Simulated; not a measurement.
# PbF3, PBEsol: a self-consistent calculation at fixed positions

Program: an electronic-structure code (development build), plane waves with its own PAW datasets. The system is an isolated atom, molecule or cluster in a periodic box.

## Input

Lengths are in Å, energies in eV and positions fractional. Keys for the starting density, mixing and convergence are left out.

```yaml
crystal:
  lattice:
    - [10.97604, 0.0, 0.0]
    - [0.0, 9.799453, 0.0]
    - [0.0, 0.0, 10.67896]
  atoms:
    - { symbol: Pb, position: [0.532839956, 0.461329334, 0.491191951] }
    - { symbol: F, position: [0.3603412, 0.423890116, 0.480043653] }
    - { symbol: F, position: [0.593604131, 0.596393844, 0.370365597] }
    - { symbol: F, position: [0.6396588, 0.403606156, 0.629634403] }
kpoints:
  mp_grid: { grid: [1, 1, 1], shift: [0.0, 0.0, 0.0] }
magnetization:
  spin_polarized: false
scf:
  occupations: { method: fermi_dirac, width: 0.0341 }
  lower_state_search: "off"
hamiltonian:
  pseudopotentials: { kind: paw }
  xc: pbesol
total_charge: -1
basis:
  ecutwfc: 420
```

## Result

- Free energy: -14157.1075 eV per cell, -3539.2769 eV per atom (its zero depends on the PAW datasets)
- Energy extrapolated to zero smearing: -14157.1075 eV per cell
- Valence electrons: 36
- k-points at the start of the run: 1
- Spin: not polarised

Electrons near each atom are the smooth valence density's integral over a sphere (radii in Å: Pb 1.40, F 0.96). The spheres may overlap, only waves up to 11 Å⁻¹ are summed, and the values aren't ionic charges.

| Atom | Electrons |
|---|---|
| Pb 1 | 12.54 |
| F 2 | 6.74 |
| F 3 | 6.72 |
| F 4 | 6.72 |

Long-wave Fourier components of the smooth valence density, as its integral over the cell times exp(-iG·r), in electrons:

| h k l | d, Å | Re | Im |
|---|---|---|---|
| 1 0 0 | 10.976 | -27.9 | 6.71 |
| 0 0 1 | 10.679 | -29.9 | -1.64 |
| 0 1 0 | 9.800 | -30.6 | -6.43 |
| 1 0 1 | 7.654 | 21.8 | -1.25 |
| 1 0 -1 | 7.654 | 25.1 | -5.75 |
| 1 1 0 | 7.310 | 22.8 | -1.11 |
| 1 -1 0 | 7.310 | 24.9 | -9.42 |
| 0 1 1 | 7.220 | 31.1 | 7.58 |
| 0 1 -1 | 7.220 | 20.4 | 4.72 |
| 1 1 1 | 6.032 | -21.5 | 0.72 |
| 1 1 -1 | 6.032 | -16.5 | -3.67 |
| 1 -1 1 | 6.032 | -16.4 | 0.93 |
| 1 -1 -1 | 6.032 | -26.8 | 12.9 |
| 2 0 0 | 5.488 | 10.1 | -10.7 |

This state isn't known to be the ground state.
